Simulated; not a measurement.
# SrGa4, a composed functional: a self-consistent calculation at fixed positions

Program: an electronic-structure code (development build), plane waves with its own PAW datasets. The cell is strained, with displaced atoms. It was generated, and needn't be a real material.

## Input

Lengths are in Å, energies in eV and positions fractional. Keys for the starting density, mixing and convergence are left out.

```yaml
crystal:
  lattice:
    - [-0.062209, 4.417818, -0.072355]
    - [4.560181, -0.062209, 0.039613]
    - [2.201031, 2.265396, -5.358746]
  atoms:
    - { symbol: Sr, position: [0.970145, 0.942051, 0.017398] }
    - { symbol: Ga, position: [0.343665, 0.374865, 0.251921] }
    - { symbol: Ga, position: [0.630313, 0.657457, 0.762762] }
    - { symbol: Ga, position: [0.752111, 0.260563, 0.476896] }
    - { symbol: Ga, position: [0.280011, 0.757017, 0.482698] }
kpoints:
  mp_grid: { grid: [5, 4, 4], shift: [0.5, 0.5, 0.0] }
magnetization:
  spin_polarized: false
scf:
  occupations: { method: fermi_dirac }
  lower_state_search: "off"
hamiltonian:
  pseudopotentials: { kind: paw }
  xc: { exchange: pbe, correlation: pbe }
basis:
  ecutwfc: 420
```

## Result

- Free energy: -18677.9638 eV per cell, -3735.5928 eV per atom (its zero depends on the PAW datasets)
- Energy extrapolated to zero smearing: -18677.9421 eV per cell
- Valence electrons: 62
- k-points at the start of the run: 40
- Spin: not polarised

Electrons near each atom are the smooth valence density's integral over a sphere (radii in Å: Sr 1.40, Ga 1.40). The spheres may overlap, only waves up to 11 Å⁻¹ are summed, and the values aren't ionic charges.

| Atom | Electrons |
|---|---|
| Sr 1 | 8.07 |
| Ga 2 | 12.22 |
| Ga 3 | 12.07 |
| Ga 4 | 12.09 |
| Ga 5 | 12.07 |

Long-wave Fourier components of the smooth valence density, as its integral over the cell times exp(-iG·r), in electrons:

| h k l | d, Å | Re | Im |
|---|---|---|---|
| 0 0 1 | 5.340 | -14.4 | -3.72 |
| 0 1 0 | 4.218 | -7.63 | 3.70 |
| 0 1 1 | 4.167 | -10.7 | 4.08 |
| 1 0 1 | 4.127 | -8.50 | -0.06 |
| 1 0 0 | 4.034 | -8.74 | 0.29 |
| 1 -1 0 | 3.215 | 4.63 | 3.43 |
| 1 1 1 | 3.129 | 3.71 | 1.42 |
| 0 1 -1 | 2.829 | 17.6 | 1.11 |
| 1 0 2 | 2.816 | 12.1 | -0.56 |
| 1 -1 1 | 2.799 | 22.2 | 0.32 |
| 0 1 2 | 2.783 | 14.4 | -1.24 |
| 1 0 -1 | 2.728 | 18.1 | 2.58 |
| 1 1 2 | 2.713 | 25.6 | 2.40 |
| 1 -1 -1 | 2.712 | 21.2 | -3.11 |

This state isn't known to be the ground state.
